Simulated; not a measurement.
# Ca2Ir6O8, PBE: a self-consistent calculation at fixed positions

Program: an electronic-structure code (development build), plane waves with its own PAW datasets. The cell is a known structure type with other elements put in, at an estimated volume. It was generated, and needn't be a real material.

## Input

Lengths are in Å, energies in eV and positions fractional. Keys for the starting density, mixing and convergence are left out.

```yaml
crystal:
  lattice:
    - [5.729641, 0.0, 0.0]
    - [0.0, 5.729641, 0.0]
    - [0.0, 0.0, 5.729641]
  atoms:
    - { symbol: Ca, position: [0.0, 0.0, 0.0] }
    - { symbol: Ca, position: [0.5, 0.5, 0.5] }
    - { symbol: Ir, position: [0.25, 0.0, 0.5] }
    - { symbol: Ir, position: [0.5, 0.75, 0.0] }
    - { symbol: Ir, position: [0.75, 0.0, 0.5] }
    - { symbol: Ir, position: [0.5, 0.25, 0.0] }
    - { symbol: Ir, position: [0.0, 0.5, 0.75] }
    - { symbol: Ir, position: [0.0, 0.5, 0.25] }
    - { symbol: O, position: [0.25, 0.25, 0.25] }
    - { symbol: O, position: [0.25, 0.75, 0.75] }
    - { symbol: O, position: [0.75, 0.75, 0.25] }
    - { symbol: O, position: [0.75, 0.25, 0.75] }
    - { symbol: O, position: [0.75, 0.75, 0.75] }
    - { symbol: O, position: [0.75, 0.25, 0.25] }
    - { symbol: O, position: [0.25, 0.25, 0.75] }
    - { symbol: O, position: [0.25, 0.75, 0.25] }
kpoints:
  mp_grid: { grid: [3, 3, 3], shift: [0.5, 0.5, 0.5] }
magnetization:
  spin_polarized: false
scf:
  occupations: { method: fermi_dirac }
  lower_state_search: "off"
hamiltonian:
  pseudopotentials: { kind: paw }
  xc: pbe
basis:
  ecutwfc: 420
```

## Result

- Free energy: -79781.0891 eV per cell, -4986.3181 eV per atom (its zero depends on the PAW datasets)
- Energy extrapolated to zero smearing: -79780.9406 eV per cell
- Valence electrons: 170
- k-points at the start of the run: 4
- Spin: not polarised

Electrons near each atom are the smooth valence density's integral over a sphere (radii in Å: Ca 1.40, Ir 1.40, O 0.95). The spheres may overlap, only waves up to 11 Å⁻¹ are summed, and the values aren't ionic charges.

| Atom | Electrons |
|---|---|
| Ca 1 | 8.62 |
| Ca 2 | 8.62 |
| Ir 3 | 16.26 |
| Ir 4 | 16.26 |
| Ir 5 | 16.26 |
| Ir 6 | 16.26 |
| Ir 7 | 16.26 |
| Ir 8 | 16.26 |
| O 9 | 5.77 |
| O 10 | 5.77 |
| O 11 | 5.77 |
| O 12 | 5.77 |
| O 13 | 5.77 |
| O 14 | 5.77 |
| O 15 | 5.77 |
| O 16 | 5.77 |

Long-wave Fourier components of the smooth valence density, as its integral over the cell times exp(-iG·r), in electrons:

| h k l | d, Å | Re | Im |
|---|---|---|---|
| 0 1 1 | 4.051 | -11.0 | 0.00 |
| 0 1 -1 | 4.051 | -11.0 | 0.00 |
| 1 0 1 | 4.051 | -11.0 | 0.00 |
| 1 0 -1 | 4.051 | -11.0 | 0.00 |
| 1 1 0 | 4.051 | -11.0 | 0.00 |
| 1 -1 0 | 4.051 | -11.0 | 0.00 |
| 0 0 2 | 2.865 | -3.89 | 0.00 |
| 0 2 0 | 2.865 | -3.89 | 0.00 |
| 2 0 0 | 2.865 | -3.89 | 0.00 |
| 0 1 2 | 2.562 | 33.2 | 0.00 |
| 0 1 -2 | 2.562 | 33.2 | 0.00 |
| 0 2 1 | 2.562 | -33.2 | 0.00 |
| 0 2 -1 | 2.562 | -33.2 | 0.00 |
| 1 0 2 | 2.562 | -33.2 | 0.00 |

This state isn't known to be the ground state.
